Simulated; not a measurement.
# PtTb2Si4N6, a composed functional: a self-consistent calculation at fixed positions

Program: an electronic-structure code (development build), plane waves with its own PAW datasets. The cell is a known structure type with other elements put in, then strained and with its atoms displaced. It was generated, and needn't be a real material.

## Input

Lengths are in Å, energies in eV and positions fractional. Keys for the starting density, mixing and convergence are left out.

```yaml
crystal:
  lattice:
    - [3.843884, -0.036168, -0.072728]
    - [-1.953264, 3.535448, 0.058273]
    - [-2.229927, 1.29404, 16.401411]
  atoms:
    - { symbol: Pt, position: [0.064325, 0.05808, 0.990001] }
    - { symbol: Tb, position: [0.513312, 0.570037, 0.299433] }
    - { symbol: Tb, position: [0.579987, 0.45488, 0.699614] }
    - { symbol: Si, position: [0.107124, 0.871943, 0.387557] }
    - { symbol: Si, position: [0.880956, 0.08477, 0.596173] }
    - { symbol: "N", position: [0.735559, 0.369689, 0.054464] }
    - { symbol: "N", position: [0.299229, 0.688896, 0.957741] }
    - { symbol: "N", position: [0.831483, 0.125935, 0.428712] }
    - { symbol: "N", position: [0.198206, 0.832676, 0.551467] }
    - { symbol: Si, position: [0.775147, 0.292646, 0.193233] }
    - { symbol: Si, position: [0.292737, 0.761072, 0.799591] }
    - { symbol: "N", position: [0.017348, 0.904791, 0.140685] }
    - { symbol: "N", position: [0.018433, 0.166636, 0.851071] }
kpoints:
  mp_grid: { grid: [5, 5, 2], shift: [0.0, 0.5, 0.0] }
magnetization:
  spin_polarized: false
scf:
  occupations: { method: fermi_dirac }
  lower_state_search: standard
hamiltonian:
  pseudopotentials: { kind: paw }
  xc: { exchange: r2scan, correlation: pbesol }
basis:
  ecutwfc: 500
```

## Result

- Free energy: -37337.8490 eV per cell, -2872.1422 eV per atom (its zero depends on the PAW datasets)
- Energy extrapolated to zero smearing: -37337.6699 eV per cell
- Valence electrons: 102
- k-points at the start of the run: 26
- Spin: not polarised

Electrons near each atom are the smooth valence density's integral over a sphere (radii in Å: Pt 1.40, Tb 1.40, Si 1.40, N 1.02). The spheres may overlap, only waves up to 11 Å⁻¹ are summed, and the values aren't ionic charges.

| Atom | Electrons |
|---|---|
| Pt 1 | 16.52 |
| Tb 2 | 17.02 |
| Tb 3 | 16.92 |
| Si 4 | 3.33 |
| Si 5 | 3.03 |
| N 6 | 4.34 |
| N 7 | 4.39 |
| N 8 | 4.48 |
| N 9 | 4.43 |
| Si 10 | 3.04 |
| Si 11 | 3.05 |
| N 12 | 4.36 |
| N 13 | 4.43 |

Long-wave Fourier components of the smooth valence density, as its integral over the cell times exp(-iG·r), in electrons:

| h k l | d, Å | Re | Im |
|---|---|---|---|
| 0 0 1 | 16.348 | 8.97 | 0.04 |
| 0 0 2 | 8.174 | -2.96 | 2.01 |
| 0 0 3 | 5.449 | 31.8 | 1.13 |
| 0 0 4 | 4.087 | 15.4 | 1.75 |
| 0 1 0 | 3.505 | -5.02 | -1.84 |
| 0 1 1 | 3.487 | 19.5 | -5.96 |
| 1 -1 -1 | 3.398 | -1.84 | 2.87 |
| 0 1 -1 | 3.370 | 4.47 | -5.14 |
| 1 -1 0 | 3.348 | 26.6 | -3.98 |
| 1 0 0 | 3.333 | -1.93 | 1.63 |
| 1 0 -1 | 3.327 | 14.9 | -7.85 |
| 0 1 2 | 3.323 | 26.9 | -1.06 |
| 1 -1 -2 | 3.307 | 6.80 | -0.24 |
| 0 0 5 | 3.270 | -7.61 | 4.61 |

This state isn't known to be the ground state.
